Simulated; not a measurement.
# Sr2Se2O6, r2SCAN: a self-consistent calculation at fixed positions

Program: an electronic-structure code (development build), plane waves with its own PAW datasets. The cell matches entry 2213989 of the Crystallography Open Database, at 1.033 times its volume per atom.

## Input

Lengths are in Å, energies in eV and positions fractional. Keys for the starting density, mixing and convergence are left out.

```yaml
crystal:
  lattice:
    - [6.641626, 0.0, 0.0]
    - [0.0, 5.534419, 0.0]
    - [-1.348138, 0.0, 4.29691]
  atoms:
    - { symbol: Sr, position: [0.7016, 0.25, 0.3473] }
    - { symbol: Sr, position: [0.2984, 0.75, 0.6527] }
    - { symbol: Se, position: [0.1566, 0.25, 0.0639] }
    - { symbol: Se, position: [0.8434, 0.75, 0.9361] }
    - { symbol: O, position: [0.1081, 0.25, 0.6735] }
    - { symbol: O, position: [0.8919, 0.75, 0.3265] }
    - { symbol: O, position: [0.3287, 0.4855, 0.1743] }
    - { symbol: O, position: [0.6713, 0.9855, 0.8257] }
    - { symbol: O, position: [0.6713, 0.5145, 0.8257] }
    - { symbol: O, position: [0.3287, 0.0145, 0.1743] }
kpoints:
  mp_grid: { grid: [3, 3, 4], shift: [0.0, 0.5, 0.5] }
magnetization:
  spin_polarized: false
scf:
  occupations: { method: cold, width: 0.0381 }
  lower_state_search: "off"
hamiltonian:
  pseudopotentials: { kind: paw }
  xc: r2scan
basis:
  ecutwfc: 500
```

## Result

- Free energy: -21482.8818 eV per cell, -2148.2882 eV per atom (its zero depends on the PAW datasets)
- Energy extrapolated to zero smearing: -21482.8818 eV per cell
- Valence electrons: 88
- k-points at the start of the run: 12
- Spin: not polarised

Electrons near each atom are the smooth valence density's integral over a sphere (radii in Å: Sr 1.40, Se 1.40, O 0.95). The spheres may overlap, only waves up to 11 Å⁻¹ are summed, and the values aren't ionic charges.

| Atom | Electrons |
|---|---|
| Sr 1 | 7.97 |
| Sr 2 | 7.97 |
| Se 3 | 16.86 |
| Se 4 | 16.86 |
| O 5 | 5.78 |
| O 6 | 5.78 |
| O 7 | 5.78 |
| O 8 | 5.78 |
| O 9 | 5.78 |
| O 10 | 5.78 |

Long-wave Fourier components of the smooth valence density, as its integral over the cell times exp(-iG·r), in electrons:

| h k l | d, Å | Re | Im |
|---|---|---|---|
| 1 0 0 | 6.337 | 9.03 | 0.00 |
| 0 0 1 | 4.297 | 20.7 | 0.00 |
| 1 0 -1 | 4.186 | 15.5 | 0.00 |
| 1 1 0 | 4.168 | -17.0 | 0.00 |
| 1 -1 0 | 4.168 | 17.0 | 0.00 |
| 0 1 1 | 3.394 | -10.6 | 0.00 |
| 0 1 -1 | 3.394 | 10.6 | 0.00 |
| 1 1 -1 | 3.338 | -25.8 | 0.00 |
| 1 -1 -1 | 3.338 | 25.8 | 0.00 |
| 2 0 0 | 3.168 | -24.6 | 0.00 |
| 1 0 1 | 3.146 | -3.46 | 0.00 |
| 2 0 -1 | 3.018 | -17.6 | 0.00 |
| 0 2 0 | 2.767 | -20.3 | 0.00 |
| 2 1 0 | 2.750 | -30.3 | 0.00 |

This state isn't known to be the ground state.
